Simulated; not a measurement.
# KMgAu3, r2SCAN: a self-consistent calculation at fixed positions

Program: an electronic-structure code (development build), plane waves with its own PAW datasets. The cell is a known structure type with other elements put in, at an estimated volume. It was generated, and needn't be a real material.

## Input

Lengths are in Å, energies in eV and positions fractional. Keys for the starting density, mixing and convergence are left out.

```yaml
crystal:
  lattice:
    - [4.38302, 0.0, 0.0]
    - [0.0, 4.38302, 0.0]
    - [0.0, 0.0, 4.38302]
  atoms:
    - { symbol: K, position: [0.5, 0.5, 0.5] }
    - { symbol: Mg, position: [0.0, 0.0, 0.0] }
    - { symbol: Au, position: [0.5, 0.0, 0.0] }
    - { symbol: Au, position: [0.0, 0.5, 0.0] }
    - { symbol: Au, position: [0.0, 0.0, 0.5] }
kpoints:
  mp_grid: { grid: [4, 4, 4], shift: [0.5, 0.5, 0.5] }
magnetization:
  spin_polarized: false
scf:
  occupations: { method: fermi_dirac }
  lower_state_search: "off"
hamiltonian:
  pseudopotentials: { kind: paw }
  xc: r2scan
basis:
  ecutwfc: 500
```

## Result

- Free energy: -42954.9898 eV per cell, -8590.9980 eV per atom (its zero depends on the PAW datasets)
- Energy extrapolated to zero smearing: -42954.9547 eV per cell
- Valence electrons: 76
- k-points at the start of the run: 4
- Spin: not polarised

Electrons near each atom are the smooth valence density's integral over a sphere (radii in Å: K 1.40, Mg 1.40, Au 1.40). The spheres may overlap, only waves up to 11 Å⁻¹ are summed, and the values aren't ionic charges.

| Atom | Electrons |
|---|---|
| K 1 | 8.06 |
| Mg 2 | 11.63 |
| Au 3 | 18.17 |
| Au 4 | 18.17 |
| Au 5 | 18.17 |

Long-wave Fourier components of the smooth valence density, as its integral over the cell times exp(-iG·r), in electrons:

| h k l | d, Å | Re | Im |
|---|---|---|---|
| 0 0 1 | 4.383 | 16.7 | 0.00 |
| 0 1 0 | 4.383 | 16.7 | 0.00 |
| 1 0 0 | 4.383 | 16.7 | 0.00 |
| 0 1 1 | 3.099 | 0.34 | 0.00 |
| 0 1 -1 | 3.099 | 0.34 | 0.00 |
| 1 0 1 | 3.099 | 0.34 | 0.00 |
| 1 0 -1 | 3.099 | 0.34 | 0.00 |
| 1 1 0 | 3.099 | 0.34 | 0.00 |
| 1 -1 0 | 3.099 | 0.34 | 0.00 |
| 1 1 1 | 2.530 | -27.3 | 0.00 |
| 1 1 -1 | 2.530 | -27.3 | 0.00 |
| 1 -1 1 | 2.530 | -27.3 | 0.00 |
| 1 -1 -1 | 2.530 | -27.3 | 0.00 |
| 0 0 2 | 2.192 | 34.0 | 0.00 |

This state isn't known to be the ground state.
